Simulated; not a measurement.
# BiTe2Si, r2SCAN with spin-orbit coupling: a self-consistent calculation at fixed positions

Program: an electronic-structure code (development build), plane waves with its own PAW datasets. The cell is a known structure type with other elements put in, then strained and with its atoms displaced. It was generated, and needn't be a real material.

## Input

Lengths are in Å, energies in eV and positions fractional. Keys for the starting density, mixing and convergence are left out.

```yaml
crystal:
  lattice:
    - [1.228729, -4.140714, -0.031398]
    - [1.23738, -1.922149, -3.813332]
    - [7.758093, -0.052888, -0.050456]
  atoms:
    - { symbol: Bi, position: [0.515591, 0.494026, 0.503774] }
    - { symbol: Te, position: [0.740008, 0.775017, 0.733966] }
    - { symbol: Te, position: [0.256426, 0.234311, 0.256841] }
    - { symbol: Si, position: [0.024514, 0.997202, 0.972431] }
kpoints:
  mp_grid: { grid: [5, 5, 3], shift: [0.0, 0.5, 0.0] }
magnetization:
  noncollinear: true
  spin_orbit: true
scf:
  occupations: { method: cold, width: 0.0451 }
hamiltonian:
  pseudopotentials: { kind: paw_fr }
  xc: r2scan
basis:
  ecutwfc: 500
```

## Result

- Free energy: -26981.8424 eV per cell, -6745.4606 eV per atom (its zero depends on the PAW datasets)
- Energy extrapolated to zero smearing: -26981.8423 eV per cell
- Valence electrons: 51
- k-points at the start of the run: 38
- Spin: spinor wavefunctions, with every site's spin moment under 0.01 μB

Electrons near each atom are the smooth valence density's integral over a sphere (radii in Å: Bi 1.40, Te 1.40, Si 1.40). The spheres may overlap, only waves up to 11 Å⁻¹ are summed, and the values aren't ionic charges.

| Atom | Electrons |
|---|---|
| Bi 1 | 12.84 |
| Te 2 | 14.10 |
| Te 3 | 14.04 |
| Si 4 | 2.68 |

Long-wave Fourier components of the smooth valence density, as its integral over the cell times exp(-iG·r), in electrons:

| h k l | d, Å | Re | Im |
|---|---|---|---|
| 0 0 1 | 7.314 | -12.1 | 0.75 |
| 0 1 0 | 3.794 | -5.23 | -0.43 |
| 1 1 1 | 3.743 | -8.08 | 0.86 |
| 1 0 0 | 3.681 | -9.04 | 0.69 |
| 0 0 2 | 3.657 | -10.7 | -1.17 |
| 0 1 1 | 3.631 | -10.8 | 0.42 |
| 1 1 0 | 3.576 | -10.7 | -0.37 |
| 1 0 1 | 3.552 | -10.6 | -1.93 |
| 0 1 -1 | 3.155 | 28.5 | -0.78 |
| 1 1 2 | 3.132 | 28.6 | 0.10 |
| 1 0 -1 | 3.076 | 28.2 | -1.24 |
| 0 1 2 | 2.891 | -6.50 | 0.38 |
| 1 0 2 | 2.861 | -3.13 | 1.49 |
| 1 1 -1 | 2.858 | -4.05 | -0.10 |

This state isn't known to be the ground state.
